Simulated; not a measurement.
# Rb2Li2Cr2O8, PBE: a self-consistent calculation at fixed positions

Program: an electronic-structure code (development build), plane waves with its own PAW datasets. The cell matches entry 2100906 of the Crystallography Open Database, at 1.027 times its volume per atom. It carries a charge of -1 e.

## Input

Lengths are in Å, energies in eV and positions fractional. Keys for the starting density, mixing and convergence are left out.

```yaml
crystal:
  lattice:
    - [5.51251885, 0.0, 0.0]
    - [-2.75625943, 4.77398461, 0.0]
    - [0.0, 0.0, 9.22991212]
  atoms:
    - { symbol: Rb, position: [0.0, 0.0, 0.0] }
    - { symbol: Rb, position: [0.0, 0.0, 0.5] }
    - { symbol: Li, position: [0.3333, 0.6667, 0.18] }
    - { symbol: Li, position: [0.6666, 0.3333, 0.68] }
    - { symbol: Cr, position: [0.3333, 0.6667, 0.792], spin: 0.36 }
    - { symbol: Cr, position: [0.6666, 0.3333, 0.292], spin: -0.36 }
    - { symbol: O, position: [0.3333, 0.6667, 0.969] }
    - { symbol: O, position: [0.6666, 0.3333, 0.469] }
    - { symbol: O, position: [0.409, 0.368, 0.2345] }
    - { symbol: O, position: [0.041, 0.409, 0.7345] }
    - { symbol: O, position: [0.632, 0.041, 0.2345] }
    - { symbol: O, position: [0.591, 0.632, 0.7345] }
    - { symbol: O, position: [0.959, 0.591, 0.2345] }
    - { symbol: O, position: [0.368, 0.959, 0.7345] }
kpoints:
  mp_grid: { grid: [4, 4, 2], shift: [0.0, 0.0, 0.5] }
magnetization:
  spin_polarized: true
scf:
  occupations: { method: gaussian, width: 0.0205 }
hamiltonian:
  pseudopotentials: { kind: paw }
  xc: pbe
total_charge: -1
basis:
  ecutwfc: 420
```

## Result

- Free energy: -18242.6266 eV per cell, -1303.0448 eV per atom (its zero depends on the PAW datasets)
- Energy extrapolated to zero smearing: -18242.6257 eV per cell
- Valence electrons: 101
- k-points at the start of the run: 16
- Spin: collinear
- Total spin moment of the cell: about -1.0 μB

Electrons near each atom are the smooth valence density's integral over a sphere (radii in Å: Rb 1.40, Li 1.40, Cr 1.40, O 0.95). The spheres may overlap, only waves up to 11 Å⁻¹ are summed, and the values aren't ionic charges. The spin moments are the program's own, from other spheres that don't overlap.

| Atom | Electrons | Spin moment, μB |
|---|---|---|
| Rb 1 | 7.46 | 0.00 |
| Rb 2 | 7.46 | 0.00 |
| Li 3 | 3.60 | 0.00 |
| Li 4 | 3.60 | 0.00 |
| Cr 5 | 17.43 | -0.34 |
| Cr 6 | 17.43 | -0.34 |
| O 7 | 5.76 | 0.00 |
| O 8 | 5.76 | 0.00 |
| O 9 | 5.78 | -0.01 |
| O 10 | 5.78 | -0.01 |
| O 11 | 5.78 | -0.01 |
| O 12 | 5.78 | -0.01 |
| O 13 | 5.78 | -0.01 |
| O 14 | 5.78 | -0.01 |

Long-wave Fourier components of the smooth valence density, as the integral over the cell of the density times exp(-iG·r), in electrons:

| h k l | d, Å | Re | Im |
|---|---|---|---|
| 0 1 0 | 4.774 | -12.6 | 0.00 |
| 1 -1 0 | 4.774 | -12.6 | -0.01 |
| 1 0 0 | 4.774 | -12.6 | -0.01 |
| 0 0 2 | 4.615 | -32.1 | 5.63 |
| 0 1 1 | 4.240 | -21.4 | 15.2 |
| 0 1 -1 | 4.240 | 21.4 | 15.2 |
| 1 -1 1 | 4.240 | -21.4 | 15.2 |
| 1 -1 -1 | 4.240 | 21.4 | 15.2 |
| 1 0 1 | 4.240 | 21.4 | -15.2 |
| 1 0 -1 | 4.240 | -21.4 | -15.2 |
| 0 1 2 | 3.318 | 19.8 | -4.19 |
| 0 1 -2 | 3.318 | 19.8 | 4.19 |
| 1 -1 2 | 3.318 | 19.8 | -4.19 |
| 1 -1 -2 | 3.318 | 19.8 | 4.19 |

This state isn't known to be the ground state.
